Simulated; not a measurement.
# GaSi3, HSE06: a self-consistent calculation at fixed positions

Program: an electronic-structure code (development build), plane waves with its own PAW datasets. The system is an isolated atom, molecule or cluster in a periodic box.

## Input

Lengths are in Å, energies in eV and positions fractional. Keys for the starting density, mixing and convergence are left out.

```yaml
crystal:
  lattice:
    - [16.08231, 0.0, 0.0]
    - [0.0, 16.08231, 0.0]
    - [0.0, 0.0, 16.08231]
  atoms:
    - { symbol: Ga, position: [0.5, 0.5, 0.5] }
    - { symbol: Si, position: [0.614188053, 0.565952861, 0.47135183] }
    - { symbol: Si, position: [0.385766263, 0.565952861, 0.47135183] }
    - { symbol: Si, position: [0.499977158, 0.368133842, 0.47135183] }
kpoints:
  mp_grid: { grid: [1, 1, 1], shift: [0, 0, 0] }
magnetization:
  spin_polarized: false
scf:
  occupations: { method: fermi_dirac, width: 0.0291 }
hamiltonian:
  pseudopotentials: { kind: paw }
  xc: hse06
total_charge: 1
basis:
  ecutwfc: 420
```

## Result

- Free energy: -5676.6687 eV per cell, -1419.1672 eV per atom (its zero depends on the PAW datasets)
- Valence electrons: 24
- k-points at the start of the run: 1
- Spin: not polarised

Electrons near each atom are the smooth valence density's integral over a sphere (radii in Å: Ga 1.40, Si 1.40). The spheres may overlap, only waves up to 11 Å⁻¹ are summed, and the values aren't ionic charges.

| Atom | Electrons |
|---|---|
| Ga 1 | 12.71 |
| Si 2 | 2.77 |
| Si 3 | 2.77 |
| Si 4 | 2.77 |

Long-wave Fourier components of the smooth valence density, as its integral over the cell times exp(-iG·r), in electrons:

| h k l | d, Å | Re | Im |
|---|---|---|---|
| 0 0 1 | 16.082 | -23.2 | -1.90 |
| 0 1 0 | 16.082 | -21.6 | 0.24 |
| 1 0 0 | 16.082 | -21.6 | 0.00 |
| 0 1 1 | 11.372 | 21.0 | 1.29 |
| 0 1 -1 | 11.372 | 20.9 | -1.75 |
| 1 0 1 | 11.372 | 20.9 | 1.52 |
| 1 0 -1 | 11.372 | 20.9 | -1.52 |
| 1 1 0 | 11.372 | 19.6 | 0.45 |
| 1 -1 0 | 11.372 | 19.6 | -0.44 |
| 1 1 1 | 9.285 | -18.9 | -1.62 |
| 1 1 -1 | 9.285 | -19.1 | 0.78 |
| 1 -1 1 | 9.285 | -19.1 | -0.78 |
| 1 -1 -1 | 9.285 | -18.9 | 1.62 |
| 0 0 2 | 8.041 | 20.9 | 3.29 |

This state isn't known to be the ground state.
